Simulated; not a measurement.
# Sr2CuOs2Rb2, r2SCAN with spin-orbit coupling: a self-consistent calculation at fixed positions

Program: an electronic-structure code (development build), plane waves with its own PAW datasets. The cell is a known structure type with other elements put in, then strained and with its atoms displaced. It was generated, and needn't be a real material.

## Input

Lengths are in Å, energies in eV and positions fractional. Keys for the starting density, mixing and convergence are left out.

```yaml
crystal:
  lattice:
    - [0.010337, 4.371092, 0.046214]
    - [4.501527, 0.010337, 0.036618]
    - [2.183996, 2.099925, -8.633024]
  atoms:
    - { symbol: Sr, position: [0.39375, 0.404772, 0.212499] }
    - { symbol: Sr, position: [0.612947, 0.617769, 0.775607] }
    - { symbol: Cu, position: [0.008867, 0.00438, 0.999925] }
    - { symbol: Os, position: [0.494324, 0.995153, 0.003511] }
    - { symbol: Os, position: [0.983424, 0.512681, 0.998729] }
    - { symbol: Rb, position: [0.183999, 0.175415, 0.635297] }
    - { symbol: Rb, position: [0.835265, 0.81993, 0.359785] }
kpoints:
  mp_grid: { grid: [4, 4, 2], shift: [0.0, 0.5, 0.0] }
magnetization:
  noncollinear: true
  spin_orbit: true
scf:
  occupations: { method: gaussian, width: 0.0261 }
hamiltonian:
  pseudopotentials: { kind: paw_fr }
  xc: r2scan
basis:
  ecutwfc: 500
```

## Result

- Free energy: -43016.5539 eV per cell, -6145.2220 eV per atom (its zero depends on the PAW datasets)
- Energy extrapolated to zero smearing: -43016.5507 eV per cell
- Valence electrons: 89
- k-points at the start of the run: 16
- Spin: spinor wavefunctions, with every site's spin moment under 0.01 μB

Electrons near each atom are the smooth valence density's integral over a sphere (radii in Å: Sr 1.40, Cu 1.40, Os 1.40, Rb 1.40). The spheres may overlap, only waves up to 11 Å⁻¹ are summed, and the values aren't ionic charges.

| Atom | Electrons |
|---|---|
| Sr 1 | 8.36 |
| Sr 2 | 8.31 |
| Cu 3 | 19.97 |
| Os 4 | 15.12 |
| Os 5 | 15.04 |
| Rb 6 | 7.56 |
| Rb 7 | 7.56 |

Long-wave Fourier components of the smooth valence density, as its integral over the cell times exp(-iG·r), in electrons:

| h k l | d, Å | Re | Im |
|---|---|---|---|
| 0 0 1 | 8.672 | 41.5 | -0.24 |
| 0 1 0 | 4.374 | 11.4 | 1.70 |
| 0 1 1 | 4.340 | 11.2 | 1.01 |
| 0 0 2 | 4.336 | 26.9 | -1.29 |
| 1 0 0 | 4.259 | 11.7 | -0.22 |
| 1 0 1 | 4.217 | 10.8 | -0.08 |
| 0 1 -1 | 3.580 | 10.9 | 0.53 |
| 0 1 2 | 3.524 | 11.3 | -0.28 |
| 1 0 -1 | 3.522 | 11.0 | -0.05 |
| 1 0 2 | 3.452 | 11.0 | 1.06 |
| 1 1 1 | 3.142 | 14.1 | -2.77 |
| 1 -1 0 | 3.129 | 14.2 | -2.38 |
| 1 1 0 | 2.980 | -6.58 | -1.99 |
| 1 -1 -1 | 2.946 | -6.80 | -1.75 |

A later search on this cell and these settings reached a state 38 meV per atom lower, so the state above isn't the ground state.
